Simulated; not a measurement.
# Nb4C2S2, HSE06: a self-consistent calculation at fixed positions

Program: an electronic-structure code (development build), plane waves with its own PAW datasets. The cell is a known structure type with other elements put in, then strained and with its atoms displaced. It was generated, and needn't be a real material.

## Input

Lengths are in Å, energies in eV and positions fractional. Keys for the starting density, mixing and convergence are left out.

```yaml
crystal:
  lattice:
    - [1.603227, 2.814712, 0.009853]
    - [-1.613021, 2.820367, -0.010019]
    - [0.069336, -0.000336, 11.405539]
  atoms:
    - { symbol: Nb, position: [0.323644, 0.352605, 0.090975] }
    - { symbol: Nb, position: [0.710222, 0.649046, 0.597645] }
    - { symbol: Nb, position: [0.351872, 0.306232, 0.403177] }
    - { symbol: Nb, position: [0.652823, 0.681321, 0.90048] }
    - { symbol: C, position: [0.967951, 0.063125, 0.001009] }
    - { symbol: C, position: [0.068948, 0.993216, 0.500586] }
    - { symbol: S, position: [0.676103, 0.704686, 0.246525] }
    - { symbol: S, position: [0.372174, 0.309751, 0.752792] }
kpoints:
  mp_grid: { grid: [5, 4, 1], shift: [0, 0, 0] }
magnetization:
  spin_polarized: false
scf:
  occupations: { method: fermi_dirac, width: 0.0157 }
hamiltonian:
  pseudopotentials: { kind: paw }
  xc: hse06
basis:
  ecutwfc: 420
```

## Result

The hybrid ran on the mesh above. Its free energy and density were then corrected to a 6×6×2 mesh, by adding the change that a PBE run showed between the two meshes.

- Free energy: -20530.7029 eV per cell, -2566.3379 eV per atom (its zero depends on the PAW datasets)
- Valence electrons: 72
- k-points at the start of the run: 11
- Spin: not polarised

Electrons near each atom are the smooth valence density's integral over a sphere (radii in Å: Nb 1.40, C 1.06, S 1.32). The spheres may overlap, only waves up to 11 Å⁻¹ are summed, and the values aren't ionic charges.

| Atom | Electrons |
|---|---|
| Nb 1 | 11.85 |
| Nb 2 | 11.76 |
| Nb 3 | 11.78 |
| Nb 4 | 11.81 |
| C 5 | 4.21 |
| C 6 | 4.18 |
| S 7 | 5.72 |
| S 8 | 5.77 |

Long-wave Fourier components of the smooth valence density, as its integral over the cell times exp(-iG·r), in electrons:

| h k l | d, Å | Re | Im |
|---|---|---|---|
| 0 0 1 | 11.405 | 0.39 | 0.59 |
| 0 0 2 | 5.702 | 12.6 | 0.28 |
| 0 0 3 | 3.802 | 0.19 | -0.34 |
| 0 0 4 | 2.851 | -9.51 | -0.96 |
| 1 1 0 | 2.817 | -11.8 | -0.18 |
| 0 1 0 | 2.797 | -9.34 | -0.86 |
| 1 0 0 | 2.789 | -9.98 | 0.48 |
| 1 1 -1 | 2.735 | -6.86 | 0.34 |
| 1 1 1 | 2.735 | 9.27 | 0.47 |
| 0 1 -1 | 2.724 | 7.01 | 0.73 |
| 1 0 1 | 2.716 | -9.14 | 0.10 |
| 0 1 1 | 2.710 | -8.32 | -0.45 |
| 1 0 -1 | 2.703 | 7.51 | -0.05 |
| 1 1 -2 | 2.526 | 1.11 | -0.90 |

This state isn't known to be the ground state.
